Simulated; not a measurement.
# NiOClH2, PBE: a self-consistent calculation at fixed positions

Program: an electronic-structure code (development build), plane waves with its own PAW datasets. The cell is a crystal's, with a point defect. It was generated, and needn't be a real material.

## Input

Lengths are in Å, energies in eV and positions fractional. Keys for the starting density, mixing and convergence are left out.

```yaml
crystal:
  lattice:
    - [3.647678, -0.018496, -0.02071]
    - [-1.839857, 3.087509, 0.103078]
    - [-0.030507, 0.157718, 5.025505]
  atoms:
    - { symbol: Ni, position: [0.006945, 0.00651, 0.998084] }
    - { symbol: O, position: [0.331227, 0.657333, 0.189137] }
    - { symbol: Cl, position: [0.657896, 0.349899, 0.779365] }
    - { symbol: H, position: [0.311626, 0.662829, 0.466398] }
    - { symbol: H, position: [0.684828, 0.362041, 0.541212] }
kpoints:
  mp_grid: { grid: [6, 6, 4], shift: [0.5, 0.0, 0.0] }
magnetization:
  spin_polarized: true
  magnetic_field: -40.18
scf:
  occupations: { method: methfessel_paxton, width: 0.0131 }
hamiltonian:
  pseudopotentials: { kind: paw }
  xc: pbe
basis:
  ecutwfc: 420
```

## Result

- Free energy: -7514.5655 eV per cell, -1502.9131 eV per atom (its zero depends on the PAW datasets)
- Energy extrapolated to zero smearing: -7514.5655 eV per cell
- Valence electrons: 33
- k-points at the start of the run: 72
- Spin: collinear
- Total spin moment of the cell: about -1.0 μB

Electrons near each atom are the smooth valence density's integral over a sphere (radii in Å: Ni 1.38, O 0.95, Cl 1.28, H 0.66). The spheres may overlap, only waves up to 11 Å⁻¹ are summed, and the values aren't ionic charges. The spin moments are the program's own, from other spheres that don't overlap.

| Atom | Electrons | Spin moment, μB |
|---|---|---|
| Ni 1 | 17.39 | -0.95 |
| O 2 | 5.45 | -0.09 |
| Cl 3 | 6.59 | -0.01 |
| H 4 | 0.53 | 0.03 |
| H 5 | 0.89 | 0.00 |

Long-wave Fourier components of the smooth valence density, as its integral over the cell times exp(-iG·r), in electrons:

| h k l | d, Å | Re | Im |
|---|---|---|---|
| 0 0 1 | 5.018 | 17.5 | 0.41 |
| 1 -1 0 | 3.150 | 9.92 | 0.57 |
| 1 0 0 | 3.123 | 9.22 | -1.56 |
| 0 1 0 | 3.074 | 8.55 | 0.38 |
| 1 -1 -1 | 2.719 | 6.21 | -0.01 |
| 0 1 1 | 2.696 | 18.0 | 0.86 |
| 1 0 1 | 2.678 | 6.31 | -1.01 |
| 1 0 -1 | 2.627 | 17.8 | -1.95 |
| 1 -1 1 | 2.620 | 18.3 | 1.80 |
| 0 1 -1 | 2.552 | 6.65 | -0.29 |
| 0 0 2 | 2.509 | 7.83 | -1.49 |
| 0 1 2 | 2.005 | 14.0 | 0.14 |
| 1 -1 -2 | 2.003 | 9.80 | -1.75 |
| 1 0 2 | 1.977 | 10.2 | 1.32 |

This state isn't known to be the ground state.
